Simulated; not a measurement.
# Fe2P2, r2SCAN: a self-consistent calculation at fixed positions

Program: an electronic-structure code (development build), plane waves with its own PAW datasets. The cell is a known structure type with other elements put in, at an estimated volume. It was generated, and needn't be a real material.

## Input

Lengths are in Å, energies in eV and positions fractional. Keys for the starting density, mixing and convergence are left out.

```yaml
crystal:
  lattice:
    - [2.47751827, 2.47751827, 0.0]
    - [-2.47751827, 2.47751827, 0.0]
    - [0.0, 0.0, 4.95503655]
  atoms:
    - { symbol: Fe, position: [0.0, 0.0, 0.0], spin: 4.0 }
    - { symbol: Fe, position: [0.5, 0.5, 0.5], spin: -4.0 }
    - { symbol: P, position: [0.0, 0.0, 0.5] }
    - { symbol: P, position: [0.5, 0.5, 0.0] }
kpoints:
  mp_grid: { grid: [5, 5, 4], shift: [0.5, 0.5, 0.0] }
magnetization:
  spin_polarized: true
scf:
  occupations: { method: fermi_dirac }
hamiltonian:
  pseudopotentials: { kind: paw }
  xc: r2scan
basis:
  ecutwfc: 500
```

## Result

- Free energy: -10489.7079 eV per cell, -2622.4270 eV per atom (its zero depends on the PAW datasets)
- Energy extrapolated to zero smearing: -10489.6479 eV per cell
- Valence electrons: 42
- k-points at the start of the run: 51 (the crystal's symmetry wasn't imposed)
- Spin: collinear
- Total spin moment of the cell: about 0.0 μB

Electrons near each atom are the smooth valence density's integral over a sphere (radii in Å: Fe 1.40, P 1.39). The spheres may overlap, only waves up to 11 Å⁻¹ are summed, and the values aren't ionic charges. The spin moments are the program's own, from other spheres that don't overlap.

| Atom | Electrons | Spin moment, μB |
|---|---|---|
| Fe 1 | 15.49 | 3.01 |
| Fe 2 | 15.49 | -3.01 |
| P 3 | 4.64 | -0.06 |
| P 4 | 4.64 | 0.06 |

Long-wave Fourier components of the smooth valence density, as its integral over the cell times exp(-iG·r), in electrons:

| h k l | d, Å | Re | Im |
|---|---|---|---|
| 0 1 1 | 2.861 | 18.9 | 0.00 |
| 0 1 -1 | 2.861 | 18.9 | 0.00 |
| 1 0 1 | 2.861 | 18.9 | 0.00 |
| 1 0 -1 | 2.861 | 18.9 | 0.00 |
| 0 0 2 | 2.478 | 22.0 | 0.00 |
| 1 1 0 | 2.478 | 22.1 | 0.00 |
| 1 -1 0 | 2.478 | 22.1 | 0.00 |
| 1 1 2 | 1.752 | 14.6 | 0.00 |
| 1 1 -2 | 1.752 | 14.6 | 0.00 |
| 1 -1 2 | 1.752 | 14.6 | 0.00 |
| 1 -1 -2 | 1.752 | 14.6 | 0.00 |
| 0 2 0 | 1.752 | 14.6 | 0.00 |
| 2 0 0 | 1.752 | 14.6 | 0.00 |
| 0 1 3 | 1.494 | 12.2 | 0.00 |

This state isn't known to be the ground state.
